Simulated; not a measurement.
# LaRe2, PBE0: a self-consistent calculation at fixed positions

Program: an electronic-structure code (development build), plane waves with its own PAW datasets. The cell is a known structure type with other elements put in, at an estimated volume. It was generated, and needn't be a real material.

## Input

Lengths are in Å, energies in eV and positions fractional. Keys for the starting density, mixing and convergence are left out.

```yaml
crystal:
  lattice:
    - [0.0, 3.16413449, 0.0]
    - [3.16413449, 0.0, 0.0]
    - [1.58206674, 1.58206674, -5.63525711]
  atoms:
    - { symbol: La, position: [0.0, 0.0, 0.0] }
    - { symbol: Re, position: [0.365, 0.365, 0.27], spin: 2.0 }
    - { symbol: Re, position: [0.635, 0.635, 0.73], spin: 2.0 }
kpoints:
  mp_grid: { grid: [6, 6, 3], shift: [0, 0, 0] }
magnetization:
  spin_polarized: true
scf:
  occupations: { method: fermi_dirac, width: 0.0929 }
hamiltonian:
  pseudopotentials: { kind: paw }
  xc: pbe0
basis:
  ecutwfc: 420
```

## Result

- Free energy: -27979.0354 eV per cell, -9326.3451 eV per atom (its zero depends on the PAW datasets)
- Energy extrapolated to zero smearing: -27979.0288 eV per cell
- Valence electrons: 41
- k-points at the start of the run: 34
- Spin: collinear
- Total spin moment of the cell: about 2.3 μB

Electrons near each atom are the smooth valence density's integral over a sphere (radii in Å: La 1.40, Re 1.40). The spheres may overlap, only waves up to 11 Å⁻¹ are summed, and the values aren't ionic charges. The spin moments are the program's own, from other spheres that don't overlap.

| Atom | Electrons | Spin moment, μB |
|---|---|---|
| La 1 | 9.22 | 0.08 |
| Re 2 | 13.66 | 1.04 |
| Re 3 | 13.66 | 1.04 |

Long-wave Fourier components of the smooth valence density, as its integral over the cell times exp(-iG·r), in electrons:

| h k l | d, Å | Re | Im |
|---|---|---|---|
| 0 0 1 | 5.635 | 5.00 | 0.00 |
| 0 1 0 | 3.046 | -6.91 | 0.00 |
| 0 1 1 | 3.046 | -6.91 | 0.00 |
| 1 0 0 | 3.046 | -6.91 | 0.00 |
| 1 0 1 | 3.046 | -6.91 | 0.00 |
| 0 0 2 | 2.818 | -11.3 | 0.00 |
| 0 1 2 | 2.420 | 12.7 | 0.00 |
| 0 1 -1 | 2.420 | 12.7 | 0.00 |
| 1 0 2 | 2.420 | 12.7 | 0.00 |
| 1 0 -1 | 2.420 | 12.7 | 0.00 |
| 1 -1 0 | 2.237 | 12.9 | 0.00 |
| 1 1 1 | 2.237 | 12.9 | 0.00 |
| 1 1 0 | 2.079 | 0.42 | 0.00 |
| 1 1 2 | 2.079 | 0.43 | 0.00 |

This state isn't known to be the ground state.
